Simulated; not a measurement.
# SrFe2As2, PBE: a self-consistent calculation at fixed positions

Program: an electronic-structure code (development build), plane waves with its own PAW datasets. The cell is strained, with displaced atoms. It was generated, and needn't be a real material.

## Input

Lengths are in Å, energies in eV and positions fractional. Keys for the starting density, mixing and convergence are left out.

```yaml
crystal:
  lattice:
    - [-0.017959, 3.923915, 0.046174]
    - [3.783087, -0.017959, -0.008783]
    - [1.896401, 1.880237, -6.124345]
  atoms:
    - { symbol: Sr, position: [0.985495, 0.032848, 0.988198] }
    - { symbol: Fe, position: [0.147868, 0.777376, 0.485711] }
    - { symbol: Fe, position: [0.752578, 0.29102, 0.466686] }
    - { symbol: As, position: [0.412013, 0.393533, 0.262004] }
    - { symbol: As, position: [0.630101, 0.641416, 0.752196] }
kpoints:
  mp_grid: { grid: [5, 5, 3], shift: [0.0, 0.0, 0.0] }
magnetization:
  spin_polarized: false
scf:
  occupations: { method: tetrahedron }
  lower_state_search: "off"
hamiltonian:
  pseudopotentials: { kind: paw }
  xc: pbe
basis:
  ecutwfc: 420
```

## Result

- Free energy: -22218.3752 eV per cell, -4443.6750 eV per atom (its zero depends on the PAW datasets)
- Valence electrons: 72
- k-points at the start of the run: 38
- Spin: not polarised

Electrons near each atom are the smooth valence density's integral over a sphere (radii in Å: Sr 1.40, Fe 1.40, As 1.40). The spheres may overlap, only waves up to 11 Å⁻¹ are summed, and the values aren't ionic charges.

| Atom | Electrons |
|---|---|
| Sr 1 | 8.14 |
| Fe 2 | 15.89 |
| Fe 3 | 15.99 |
| As 4 | 14.51 |
| As 5 | 14.27 |

Long-wave Fourier components of the smooth valence density, as its integral over the cell times exp(-iG·r), in electrons:

| h k l | d, Å | Re | Im |
|---|---|---|---|
| 0 0 1 | 6.142 | -21.8 | -3.73 |
| 1 0 0 | 3.763 | -3.85 | 5.45 |
| 1 0 1 | 3.712 | -14.0 | 0.34 |
| 0 1 1 | 3.620 | -9.93 | 1.62 |
| 0 1 0 | 3.611 | -11.4 | 0.83 |
| 0 0 2 | 3.071 | 6.25 | 9.36 |
| 1 0 -1 | 2.867 | 8.67 | -2.45 |
| 1 0 2 | 2.800 | 23.0 | 0.20 |
| 0 1 2 | 2.785 | 20.0 | -2.96 |
| 0 1 -1 | 2.772 | 19.8 | -2.84 |
| 1 -1 0 | 2.736 | 4.83 | -9.74 |
| 1 1 1 | 2.711 | 2.05 | -10.5 |
| 1 -1 -1 | 2.518 | 22.5 | 7.96 |
| 1 1 0 | 2.492 | 24.2 | 1.03 |

This state isn't known to be the ground state.
